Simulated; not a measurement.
# GaFe3C, r2SCAN: a self-consistent calculation at fixed positions

Program: an electronic-structure code (development build), plane waves with its own PAW datasets. The cell is a known structure type with other elements put in, then strained and with its atoms displaced. It was generated, and needn't be a real material.

## Input

Lengths are in Å, energies in eV and positions fractional. Keys for the starting density, mixing and convergence are left out.

```yaml
crystal:
  lattice:
    - [3.84688, 0.005137, -0.000749]
    - [0.005137, 3.892691, 0.011206]
    - [-0.000749, 0.011206, 3.878765]
  atoms:
    - { symbol: Ga, position: [0.006013, 0.980021, 0.983379] }
    - { symbol: Fe, position: [0.981056, 0.522053, 0.499583] }
    - { symbol: Fe, position: [0.494039, 0.010852, 0.513547] }
    - { symbol: Fe, position: [0.514816, 0.523323, 0.030119] }
    - { symbol: C, position: [0.502757, 0.503547, 0.479858] }
kpoints:
  mp_grid: { grid: [5, 5, 5], shift: [0.0, 0.0, 0.5] }
magnetization:
  spin_polarized: false
scf:
  occupations: { method: fermi_dirac, width: 0.1346 }
  lower_state_search: "off"
hamiltonian:
  pseudopotentials: { kind: paw }
  xc: r2scan
basis:
  ecutwfc: 500
```

## Result

- Free energy: -17497.3483 eV per cell, -3499.4697 eV per atom (its zero depends on the PAW datasets)
- Energy extrapolated to zero smearing: -17497.1595 eV per cell
- Valence electrons: 65
- k-points at the start of the run: 63
- Spin: not polarised

Electrons near each atom are the smooth valence density's integral over a sphere (radii in Å: Ga 1.40, Fe 1.40, C 1.06). The spheres may overlap, only waves up to 11 Å⁻¹ are summed, and the values aren't ionic charges.

| Atom | Electrons |
|---|---|
| Ga 1 | 12.12 |
| Fe 2 | 16.24 |
| Fe 3 | 16.14 |
| Fe 4 | 16.30 |
| C 5 | 4.32 |

Long-wave Fourier components of the smooth valence density, as the integral over the cell of the density times exp(-iG·r), in electrons:

| h k l | d, Å | Re | Im |
|---|---|---|---|
| 0 1 0 | 3.893 | -5.42 | 4.18 |
| 0 0 1 | 3.879 | -5.79 | -0.69 |
| 1 0 0 | 3.847 | -5.57 | 1.94 |
| 0 1 1 | 2.756 | 0.26 | 6.05 |
| 1 1 0 | 2.740 | -0.49 | -1.37 |
| 0 1 -1 | 2.740 | -0.27 | -2.35 |
| 1 -1 0 | 2.733 | 0.15 | -4.76 |
| 1 0 -1 | 2.732 | -0.21 | -2.56 |
| 1 0 1 | 2.731 | 0.32 | 2.02 |
| 1 1 1 | 2.242 | 32.8 | -3.82 |
| 1 -1 -1 | 2.238 | 32.8 | 4.59 |
| 1 1 -1 | 2.234 | 33.7 | 0.01 |
| 1 -1 1 | 2.229 | 33.3 | 0.66 |
| 0 2 0 | 1.946 | 31.4 | -4.04 |

This state isn't known to be the ground state. Spin polarisation was switched off, and a magnetic state may lie much lower.
